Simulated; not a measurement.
# CeN, PBE0: a self-consistent calculation at fixed positions

Program: an electronic-structure code (development build), plane waves with its own PAW datasets. The cell is a known structure type with other elements put in, at an estimated volume. It was generated, and needn't be a real material.

## Input

Lengths are in Å, energies in eV and positions fractional. Keys for the starting density, mixing and convergence are left out.

```yaml
crystal:
  lattice:
    - [0.0, 2.564234, 2.564234]
    - [2.564234, 0.0, 2.564234]
    - [2.564234, 2.564234, 0.0]
  atoms:
    - { symbol: Ce, position: [0.0, 0.0, 0.0], spin: 1.0 }
    - { symbol: "N", position: [0.5, 0.5, 0.5] }
kpoints:
  mp_grid: { grid: [6, 6, 6], shift: [0, 0, 0] }
magnetization:
  spin_polarized: true
scf:
  occupations: { method: fermi_dirac }
hamiltonian:
  pseudopotentials: { kind: paw }
  xc: pbe0
basis:
  ecutwfc: 420
```

## Result

- Free energy: -6964.6441 eV per cell, -3482.3221 eV per atom (its zero depends on the PAW datasets)
- Energy extrapolated to zero smearing: -6964.6408 eV per cell
- Valence electrons: 17
- k-points at the start of the run: 16
- Spin: collinear
- Total spin moment of the cell: about 1.0 μB

Electrons near each atom are the smooth valence density's integral over a sphere (radii in Å: Ce 1.40, N 1.02). The spheres may overlap, only waves up to 11 Å⁻¹ are summed, and the values aren't ionic charges. The spin moments are the program's own, from other spheres that don't overlap.

| Atom | Electrons | Spin moment, μB |
|---|---|---|
| Ce 1 | 9.38 | 0.90 |
| N 2 | 4.83 | -0.05 |

Long-wave Fourier components of the smooth valence density, as its integral over the cell times exp(-iG·r), in electrons:

| h k l | d, Å | Re | Im |
|---|---|---|---|
| 0 0 1 | 2.961 | 1.00 | 0.00 |
| 0 1 0 | 2.961 | 1.00 | 0.00 |
| 1 0 0 | 2.961 | 1.00 | 0.00 |
| 1 1 1 | 2.961 | 1.00 | 0.00 |
| 0 1 1 | 2.564 | 6.44 | 0.00 |
| 1 0 1 | 2.564 | 6.44 | 0.00 |
| 1 1 0 | 2.564 | 6.44 | 0.00 |
| 0 1 -1 | 1.813 | 2.50 | 0.00 |
| 1 0 -1 | 1.813 | 2.50 | 0.00 |
| 1 1 2 | 1.813 | 2.50 | 0.00 |
| 1 2 1 | 1.813 | 2.50 | 0.00 |
| 1 -1 0 | 1.813 | 2.50 | 0.00 |
| 2 1 1 | 1.813 | 2.50 | 0.00 |
| 0 1 2 | 1.546 | -1.07 | 0.00 |

This state isn't known to be the ground state. A hybrid can settle in a wrong state on a partly filled d or f shell, so these values are doubtful.
